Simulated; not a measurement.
# Te8Mo4, PBE: a self-consistent calculation at fixed positions

Program: an electronic-structure code (development build), plane waves with its own PAW datasets. The cell is strained, with displaced atoms. It was generated, and needn't be a real material.

## Input

Lengths are in Å, energies in eV and positions fractional. Keys for the starting density, mixing and convergence are left out.

```yaml
crystal:
  lattice:
    - [6.328168, 0.009794, 0.085158]
    - [0.005367, 3.497687, -0.013769]
    - [-0.760493, -0.056347, 14.408404]
  atoms:
    - { symbol: Te, position: [0.51739, 0.733086, 0.349368] }
    - { symbol: Te, position: [0.444074, 0.24052, 0.66115] }
    - { symbol: Te, position: [0.615948, 0.268844, 0.107156] }
    - { symbol: Te, position: [0.371404, 0.765417, 0.915913] }
    - { symbol: Te, position: [0.077116, 0.760692, 0.142287] }
    - { symbol: Te, position: [0.908752, 0.311412, 0.835154] }
    - { symbol: Mo, position: [0.268175, 0.717488, 0.491339] }
    - { symbol: Mo, position: [0.656653, 0.230325, 0.508098] }
    - { symbol: Te, position: [0.032116, 0.226667, 0.396448] }
    - { symbol: Te, position: [0.91666, 0.754763, 0.612426] }
    - { symbol: Mo, position: [0.195748, 0.290978, 0.016495] }
    - { symbol: Mo, position: [0.843771, 0.719221, 0.991483] }
kpoints:
  mp_grid: { grid: [3, 5, 2], shift: [0.0, 0.0, 0.5] }
magnetization:
  spin_polarized: false
scf:
  occupations: { method: fermi_dirac }
  lower_state_search: "off"
hamiltonian:
  pseudopotentials: { kind: paw }
  xc: pbe
basis:
  ecutwfc: 420
```

## Result

- Free energy: -75663.4854 eV per cell, -6305.2905 eV per atom (its zero depends on the PAW datasets)
- Energy extrapolated to zero smearing: -75663.3867 eV per cell
- Valence electrons: 184
- k-points at the start of the run: 15
- Spin: not polarised

Electrons near each atom are the smooth valence density's integral over a sphere (radii in Å: Te 1.40, Mo 1.40). The spheres may overlap, only waves up to 11 Å⁻¹ are summed, and the values aren't ionic charges.

| Atom | Electrons |
|---|---|
| Te 1 | 14.09 |
| Te 2 | 14.05 |
| Te 3 | 14.10 |
| Te 4 | 14.27 |
| Te 5 | 14.29 |
| Te 6 | 14.02 |
| Mo 7 | 12.59 |
| Mo 8 | 12.52 |
| Te 9 | 14.21 |
| Te 10 | 14.12 |
| Mo 11 | 12.90 |
| Mo 12 | 12.62 |

Long-wave Fourier components of the smooth valence density, as its integral over the cell times exp(-iG·r), in electrons:

| h k l | d, Å | Re | Im |
|---|---|---|---|
| 0 0 1 | 14.417 | 1.65 | -0.08 |
| 0 0 2 | 7.208 | 44.9 | -3.67 |
| 1 0 0 | 6.324 | 5.46 | -2.13 |
| 1 0 -1 | 5.877 | 15.1 | -3.79 |
| 1 0 1 | 5.709 | 6.27 | -1.00 |
| 1 0 -2 | 4.849 | -4.31 | -5.90 |
| 0 0 3 | 4.806 | 5.97 | -9.03 |
| 1 0 2 | 4.664 | 9.46 | -5.37 |
| 1 0 -3 | 3.901 | -11.4 | 0.41 |
| 1 0 3 | 3.756 | -12.5 | -9.02 |
| 0 0 4 | 3.604 | -30.7 | 2.58 |
| 0 1 0 | 3.498 | -6.85 | 0.84 |
| 0 1 -1 | 3.405 | -14.4 | 4.05 |
| 0 1 1 | 3.393 | 2.42 | 0.80 |

This state isn't known to be the ground state.
